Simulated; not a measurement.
# Pd2F4, PBE +U with spin-orbit coupling: a self-consistent calculation at fixed positions

Program: an electronic-structure code (development build), plane waves with its own PAW datasets. The cell is a known structure type with other elements put in, at an estimated volume. It was generated, and needn't be a real material.

## Input

Lengths are in Å, energies in eV and positions fractional. Keys for the starting density, mixing and convergence are left out.

```yaml
crystal:
  lattice:
    - [5.00432255, 0.0, 0.0]
    - [0.0, 5.00432255, 0.0]
    - [0.0, 0.0, 3.28959982]
  atoms:
    - { symbol: Pd, position: [0.0, 0.0, 0.0] }
    - { symbol: Pd, position: [0.5, 0.5, 0.5] }
    - { symbol: F, position: [0.304, 0.304, 0.0] }
    - { symbol: F, position: [0.696, 0.696, 0.0] }
    - { symbol: F, position: [0.804, 0.196, 0.5] }
    - { symbol: F, position: [0.196, 0.804, 0.5] }
kpoints:
  mp_grid: { grid: [4, 4, 6], shift: [0.0, 0.0, 0.0] }
magnetization:
  noncollinear: true
  spin_orbit: true
scf:
  occupations: { method: fermi_dirac, width: 0.0156 }
hamiltonian:
  pseudopotentials: { kind: paw_fr }
  xc: pbe
  hubbard:
    projectors: all-electron-ortho-atomic
    sites: [{ species: Pd, l: d, u: 1.95, j: 0.89 }]
basis:
  ecutwfc: 420
```

## Result

- Free energy: -17177.5344 eV per cell, -2862.9224 eV per atom (its zero depends on the PAW datasets)
- Energy extrapolated to zero smearing: -17177.5329 eV per cell
- Valence electrons: 64
- k-points at the start of the run: 24
- Spin: spinor wavefunctions, with every site's spin moment under 0.01 μB

Electrons near each atom are the smooth valence density's integral over a sphere (radii in Å: Pd 1.40, F 0.96). The spheres may overlap, only waves up to 11 Å⁻¹ are summed, and the values aren't ionic charges.

| Atom | Electrons |
|---|---|
| Pd 1 | 17.08 |
| Pd 2 | 17.08 |
| F 3 | 6.66 |
| F 4 | 6.66 |
| F 5 | 6.66 |
| F 6 | 6.66 |

Eigenvalues of the Hubbard occupation matrices (spin and orbital together):

- Pd 1 4d: 0.66 0.66 0.67 0.67 0.98 0.98 0.99 0.99 0.99 0.99
- Pd 2 4d: 0.66 0.66 0.67 0.67 0.98 0.98 0.99 0.99 0.99 0.99

Long-wave Fourier components of the smooth valence density, as its integral over the cell times exp(-iG·r), in electrons:

| h k l | d, Å | Re | Im |
|---|---|---|---|
| 1 1 0 | 3.539 | 28.2 | 0.00 |
| 1 -1 0 | 3.539 | 28.2 | 0.00 |
| 0 1 1 | 2.749 | 14.7 | 0.00 |
| 0 1 -1 | 2.749 | 14.7 | 0.00 |
| 1 0 1 | 2.749 | 14.7 | 0.00 |
| 1 0 -1 | 2.749 | 14.7 | 0.00 |
| 0 2 0 | 2.502 | 4.69 | 0.00 |
| 2 0 0 | 2.502 | 4.69 | 0.00 |
| 1 1 1 | 2.409 | -16.7 | 0.00 |
| 1 1 -1 | 2.409 | -16.7 | 0.00 |
| 1 -1 1 | 2.409 | 16.7 | 0.00 |
| 1 -1 -1 | 2.409 | 16.7 | 0.00 |
| 1 2 0 | 2.238 | 10.5 | 0.00 |
| 1 -2 0 | 2.238 | -10.5 | 0.00 |

A later search on this cell and these settings reached a state 184 meV per atom lower, so the state above isn't the ground state.
